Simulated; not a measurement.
# ReAg2Cl5, r2SCAN: a self-consistent calculation at fixed positions

Program: an electronic-structure code (development build), plane waves with its own PAW datasets. The cell is a crystal's, with a point defect. It was generated, and needn't be a real material.

## Input

Lengths are in Å, energies in eV and positions fractional. Keys for the starting density, mixing and convergence are left out.

```yaml
crystal:
  lattice:
    - [6.477449, 0.016544, 0.022552]
    - [-3.224397, 5.584615, -0.053015]
    - [-3.214815, 1.815133, 5.428586]
  atoms:
    - { symbol: Re, position: [0.494731, 0.48249, 0.514484] }
    - { symbol: Ag, position: [0.748887, 0.212453, 0.318383] }
    - { symbol: Ag, position: [0.233346, 0.769929, 0.708137] }
    - { symbol: Cl, position: [0.372831, 0.279026, 0.244844] }
    - { symbol: Cl, position: [0.741878, 0.851678, 0.269879] }
    - { symbol: Cl, position: [0.149786, 0.631244, 0.265778] }
    - { symbol: Cl, position: [0.27353, 0.147878, 0.737713] }
    - { symbol: Cl, position: [0.844688, 0.378392, 0.734147] }
kpoints:
  mp_grid: { grid: [4, 4, 4], shift: [0.5, 0.5, 0.5] }
magnetization:
  spin_polarized: false
scf:
  occupations: { method: cold, width: 0.0271 }
  lower_state_search: "off"
hamiltonian:
  pseudopotentials: { kind: paw }
  xc: r2scan
basis:
  ecutwfc: 500
```

## Result

- Free energy: -31508.7663 eV per cell, -3938.5958 eV per atom (its zero depends on the PAW datasets)
- Energy extrapolated to zero smearing: -31508.7669 eV per cell
- Valence electrons: 88
- k-points at the start of the run: 32
- Spin: not polarised

Electrons near each atom are the smooth valence density's integral over a sphere (radii in Å: Re 1.40, Ag 1.40, Cl 1.28). The spheres may overlap, only waves up to 11 Å⁻¹ are summed, and the values aren't ionic charges.

| Atom | Electrons |
|---|---|
| Re 1 | 13.84 |
| Ag 2 | 17.95 |
| Ag 3 | 17.89 |
| Cl 4 | 6.30 |
| Cl 5 | 6.28 |
| Cl 6 | 6.25 |
| Cl 7 | 6.41 |
| Cl 8 | 6.34 |

Long-wave Fourier components of the smooth valence density, as its integral over the cell times exp(-iG·r), in electrons:

| h k l | d, Å | Re | Im |
|---|---|---|---|
| 0 0 1 | 5.453 | -25.4 | -3.83 |
| 0 1 0 | 5.316 | -8.20 | -6.32 |
| 1 0 0 | 5.311 | -8.91 | -4.16 |
| 1 -1 -1 | 5.270 | -14.0 | 4.98 |
| 1 -1 0 | 4.646 | -17.7 | -4.72 |
| 1 0 -1 | 4.634 | -17.3 | -6.22 |
| 0 1 1 | 4.585 | -8.95 | 1.51 |
| 0 1 -1 | 3.325 | 23.9 | 4.21 |
| 1 0 1 | 3.304 | 31.9 | 0.89 |
| 1 -1 -2 | 3.280 | 32.7 | 7.69 |
| 2 -1 -1 | 3.239 | 24.7 | 0.19 |
| 1 1 0 | 3.239 | 27.6 | 7.78 |
| 1 -2 -1 | 3.224 | 27.5 | 1.09 |
| 1 -1 1 | 2.841 | 9.44 | -2.68 |

This state isn't known to be the ground state.
